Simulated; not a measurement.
# PRh2, revPBE: a self-consistent calculation at fixed positions

Program: an electronic-structure code (development build), plane waves with its own PAW datasets. The cell is a known structure type with other elements put in, at an estimated volume. It was generated, and needn't be a real material.

## Input

Lengths are in Å, energies in eV and positions fractional. Keys for the starting density, mixing and convergence are left out.

```yaml
crystal:
  lattice:
    - [0.0, 2.71396016, 2.71396016]
    - [2.71396016, 0.0, 2.71396016]
    - [2.71396016, 2.71396016, 0.0]
  atoms:
    - { symbol: P, position: [0.0, 0.0, 0.0] }
    - { symbol: Rh, position: [0.25, 0.25, 0.25] }
    - { symbol: Rh, position: [0.75, 0.75, 0.75] }
kpoints:
  mp_grid: { grid: [6, 6, 6], shift: [0.0, 0.0, 0.0] }
magnetization:
  spin_polarized: false
scf:
  occupations: { method: methfessel_paxton, width: 0.0129 }
  lower_state_search: "off"
hamiltonian:
  pseudopotentials: { kind: paw }
  xc: revpbe
basis:
  ecutwfc: 420
```

## Result

- Free energy: -13576.5197 eV per cell, -4525.5066 eV per atom (its zero depends on the PAW datasets)
- Energy extrapolated to zero smearing: -13576.5196 eV per cell
- Valence electrons: 39
- k-points at the start of the run: 16
- Spin: not polarised

Electrons near each atom are the smooth valence density's integral over a sphere (radii in Å: P 1.39, Rh 1.40). The spheres may overlap, only waves up to 11 Å⁻¹ are summed, and the values aren't ionic charges.

| Atom | Electrons |
|---|---|
| P 1 | 5.71 |
| Rh 2 | 16.77 |
| Rh 3 | 16.77 |

Long-wave Fourier components of the smooth valence density, as its integral over the cell times exp(-iG·r), in electrons:

| h k l | d, Å | Re | Im |
|---|---|---|---|
| 0 0 1 | 3.134 | 1.90 | 0.00 |
| 0 1 0 | 3.134 | 1.90 | 0.00 |
| 1 0 0 | 3.134 | 1.90 | 0.00 |
| 1 1 1 | 3.134 | 1.90 | 0.00 |
| 0 1 1 | 2.714 | -18.2 | 0.00 |
| 1 0 1 | 2.714 | -18.2 | 0.00 |
| 1 1 0 | 2.714 | -18.2 | 0.00 |
| 0 1 -1 | 1.919 | 12.7 | 0.00 |
| 1 0 -1 | 1.919 | 12.7 | 0.00 |
| 1 1 2 | 1.919 | 12.7 | 0.00 |
| 1 2 1 | 1.919 | 12.7 | 0.00 |
| 1 -1 0 | 1.919 | 12.7 | 0.00 |
| 2 1 1 | 1.919 | 12.7 | 0.00 |
| 0 1 2 | 1.637 | -0.20 | 0.00 |

This state isn't known to be the ground state.
